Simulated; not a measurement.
# O8Be6Sr2, r2SCAN: a self-consistent calculation at fixed positions

Program: an electronic-structure code (development build), plane waves with its own PAW datasets. The cell is a slab in vacuum. It was generated, and needn't be a real material.

## Input

Lengths are in Å, energies in eV and positions fractional. Keys for the starting density, mixing and convergence are left out.

```yaml
crystal:
  lattice:
    - [4.466025, 0.0, 0.0]
    - [-2.327272, 3.830724, 0.0]
    - [0.0, 0.0, 16.108249]
  atoms:
    - { symbol: O, position: [0.63885, 0.37684, 0.223461] }
    - { symbol: O, position: [0.273042, 0.599667, 0.498378] }
    - { symbol: Be, position: [0.955089, 0.011069, 0.098983] }
    - { symbol: Be, position: [0.9855, 0.988879, 0.363356] }
    - { symbol: O, position: [0.687282, 0.027145, 0.08842] }
    - { symbol: O, position: [0.335393, 0.343873, 0.365747] }
    - { symbol: O, position: [0.029283, 0.696969, 0.087175] }
    - { symbol: O, position: [0.660314, 0.982881, 0.367494] }
    - { symbol: O, position: [0.355822, 0.33756, 0.091414] }
    - { symbol: O, position: [0.971677, 0.670051, 0.35888] }
    - { symbol: Sr, position: [0.329528, 0.65721, 0.223096] }
    - { symbol: Sr, position: [0.629522, 0.307113, 0.499507] }
    - { symbol: Be, position: [0.299806, 0.683919, 0.403051] }
    - { symbol: Be, position: [0.326141, 0.680227, 0.057194] }
    - { symbol: Be, position: [0.655241, 0.350564, 0.129209] }
    - { symbol: Be, position: [0.685556, 0.334147, 0.329241] }
kpoints:
  mp_grid: { grid: [5, 5, 1], shift: [0.0, 0.0, 0.0] }
magnetization:
  spin_polarized: false
scf:
  occupations: { method: fermi_dirac }
  lower_state_search: "off"
hamiltonian:
  pseudopotentials: { kind: paw }
  xc: r2scan
basis:
  ecutwfc: 500
```

## Result

- Free energy: -12239.3908 eV per cell, -764.9619 eV per atom (its zero depends on the PAW datasets)
- Energy extrapolated to zero smearing: -12239.3908 eV per cell
- Valence electrons: 80
- k-points at the start of the run: 13
- Spin: not polarised

Electrons near each atom are the smooth valence density's integral over a sphere (radii in Å: O 0.95, Be 1.31, Sr 1.40). The spheres may overlap, only waves up to 11 Å⁻¹ are summed, and the values aren't ionic charges.

| Atom | Electrons |
|---|---|
| O 1 | 5.86 |
| O 2 | 5.73 |
| Be 3 | 5.89 |
| Be 4 | 6.07 |
| O 5 | 6.07 |
| O 6 | 5.92 |
| O 7 | 5.95 |
| O 8 | 6.01 |
| O 9 | 5.95 |
| O 10 | 6.09 |
| Sr 11 | 8.17 |
| Sr 12 | 8.07 |
| Be 13 | 4.99 |
| Be 14 | 4.28 |
| Be 15 | 5.53 |
| Be 16 | 4.90 |

Long-wave Fourier components of the smooth valence density, as its integral over the cell times exp(-iG·r), in electrons:

| h k l | d, Å | Re | Im |
|---|---|---|---|
| 0 0 1 | 16.108 | -8.63 | -45.9 |
| 0 0 2 | 8.054 | 7.31 | -2.74 |
| 0 0 3 | 5.369 | -5.33 | -19.9 |
| 0 0 4 | 4.027 | -7.91 | -11.3 |
| 1 -1 0 | 3.899 | -7.61 | -1.33 |
| 0 1 0 | 3.831 | -13.0 | -0.68 |
| 1 0 0 | 3.817 | -11.3 | -1.37 |
| 1 -1 1 | 3.790 | 2.68 | 2.11 |
| 1 -1 -1 | 3.790 | 4.65 | -2.62 |
| 0 1 1 | 3.727 | 6.99 | 8.49 |
| 0 1 -1 | 3.727 | 4.57 | -5.15 |
| 1 0 1 | 3.714 | 3.83 | 6.59 |
| 1 0 -1 | 3.714 | 4.06 | -5.75 |
| 1 -1 2 | 3.510 | -3.12 | 2.88 |

This state isn't known to be the ground state.
